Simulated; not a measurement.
# Sc3OsC3, r2SCAN: a self-consistent calculation at fixed positions

Program: an electronic-structure code (development build), plane waves with its own PAW datasets. The cell is a crystal's, with a point defect. It was generated, and needn't be a real material.

## Input

Lengths are in Å, energies in eV and positions fractional. Keys for the starting density, mixing and convergence are left out.

```yaml
crystal:
  lattice:
    - [0.009491, 4.50967, 0.010276]
    - [3.376509, 0.00705, -0.003117]
    - [1.698789, 2.244186, -6.246776]
  atoms:
    - { symbol: Sc, position: [0.497825, 0.003055, 0.997845] }
    - { symbol: Sc, position: [0.190118, 0.206372, 0.610845] }
    - { symbol: Sc, position: [0.796527, 0.795897, 0.377635] }
    - { symbol: Os, position: [0.995241, 0.527928, 0.999906] }
    - { symbol: C, position: [0.234617, 0.365071, 0.252093] }
    - { symbol: C, position: [0.471107, 0.632612, 0.750111] }
    - { symbol: C, position: [0.789713, 0.637419, 0.743453] }
kpoints:
  mp_grid: { grid: [4, 6, 3], shift: [0.5, 0.5, 0.0] }
magnetization:
  spin_polarized: false
scf:
  occupations: { method: fermi_dirac, width: 0.0135 }
  lower_state_search: "off"
hamiltonian:
  pseudopotentials: { kind: paw }
  xc: r2scan
basis:
  ecutwfc: 500
```

## Result

- Free energy: -18576.4719 eV per cell, -2653.7817 eV per atom (its zero depends on the PAW datasets)
- Energy extrapolated to zero smearing: -18576.4702 eV per cell
- Valence electrons: 61
- k-points at the start of the run: 36
- Spin: not polarised

Electrons near each atom are the smooth valence density's integral over a sphere (radii in Å: Sc 1.40, Os 1.40, C 1.06). The spheres may overlap, only waves up to 11 Å⁻¹ are summed, and the values aren't ionic charges.

| Atom | Electrons |
|---|---|
| Sc 1 | 9.87 |
| Sc 2 | 9.70 |
| Sc 3 | 9.62 |
| Os 4 | 14.97 |
| C 5 | 3.60 |
| C 6 | 4.15 |
| C 7 | 4.17 |

Long-wave Fourier components of the smooth valence density, as its integral over the cell times exp(-iG·r), in electrons:

| h k l | d, Å | Re | Im |
|---|---|---|---|
| 0 0 1 | 6.250 | 9.23 | 3.10 |
| 1 0 0 | 4.248 | 7.33 | -0.33 |
| 1 0 1 | 4.236 | 4.44 | -1.96 |
| 0 1 1 | 3.261 | -2.65 | 0.07 |
| 0 1 0 | 3.258 | -4.21 | 3.54 |
| 0 0 2 | 3.125 | 9.94 | 0.11 |
| 1 0 -1 | 3.067 | -4.14 | 2.27 |
| 1 0 2 | 3.054 | -6.74 | -0.68 |
| 1 1 1 | 2.708 | 1.25 | 3.46 |
| 1 -1 0 | 2.697 | 1.65 | 0.30 |
| 0 1 2 | 2.626 | -8.09 | -0.62 |
| 0 1 -1 | 2.621 | -6.80 | 2.79 |
| 1 1 0 | 2.486 | -22.8 | -0.10 |
| 1 1 2 | 2.484 | -17.9 | 1.09 |

This state isn't known to be the ground state.
